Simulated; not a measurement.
# Ir2Si2Ba, a composed functional: a self-consistent calculation at fixed positions

Program: an electronic-structure code (development build), plane waves with its own PAW datasets. The cell is a known structure type with other elements put in, then strained and with its atoms displaced. It was generated, and needn't be a real material.

## Input

Lengths are in Å, energies in eV and positions fractional. Keys for the starting density, mixing and convergence are left out.

```yaml
crystal:
  lattice:
    - [0.049188, 4.097077, -0.013244]
    - [4.046723, 0.049188, 0.049049]
    - [1.976862, 2.092328, -6.011514]
  atoms:
    - { symbol: Ir, position: [0.763662, 0.255003, 0.488869] }
    - { symbol: Ir, position: [0.282214, 0.760489, 0.51562] }
    - { symbol: Si, position: [0.394552, 0.341176, 0.261708] }
    - { symbol: Si, position: [0.636858, 0.639753, 0.734442] }
    - { symbol: Ba, position: [0.978867, 0.982779, 0.015119] }
kpoints:
  mp_grid: { grid: [5, 5, 3], shift: [0.5, 0.0, 0.0] }
magnetization:
  spin_polarized: false
scf:
  occupations: { method: gaussian, width: 0.0395 }
  lower_state_search: "off"
hamiltonian:
  pseudopotentials: { kind: paw }
  xc:
    exchange: { pbe: { weight: 1.0, kappa: 1.068, mu: 0.2023 } }
    correlation: lyp
basis:
  ecutwfc: 420
```

## Result

- Free energy: -31005.5888 eV per cell, -6201.1178 eV per atom (its zero depends on the PAW datasets)
- Energy extrapolated to zero smearing: -31005.5880 eV per cell
- Valence electrons: 52
- k-points at the start of the run: 38
- Spin: not polarised

Electrons near each atom are the smooth valence density's integral over a sphere (radii in Å: Ir 1.40, Si 1.40, Ba 1.40). The spheres may overlap, only waves up to 11 Å⁻¹ are summed, and the values aren't ionic charges.

| Atom | Electrons |
|---|---|
| Ir 1 | 16.09 |
| Ir 2 | 16.12 |
| Si 3 | 3.67 |
| Si 4 | 3.70 |
| Ba 5 | 7.47 |

Long-wave Fourier components of the smooth valence density, as its integral over the cell times exp(-iG·r), in electrons:

| h k l | d, Å | Re | Im |
|---|---|---|---|
| 0 0 1 | 6.028 | -22.7 | -0.29 |
| 1 0 1 | 3.886 | 6.19 | -0.13 |
| 1 0 0 | 3.870 | 0.89 | 1.15 |
| 0 1 0 | 3.863 | 3.20 | 0.39 |
| 0 1 1 | 3.807 | -0.28 | 0.03 |
| 0 0 2 | 3.014 | 20.7 | -1.26 |
| 1 1 1 | 2.914 | -13.4 | 4.38 |
| 0 1 -1 | 2.886 | 6.02 | 0.66 |
| 1 0 2 | 2.878 | 0.46 | 0.47 |
| 1 0 -1 | 2.859 | 3.91 | 0.61 |
| 1 -1 0 | 2.844 | -13.8 | 1.56 |
| 0 1 2 | 2.817 | 7.70 | -0.39 |
| 1 1 0 | 2.636 | 19.3 | -2.71 |
| 1 1 2 | 2.611 | 18.7 | -3.52 |

This state isn't known to be the ground state.
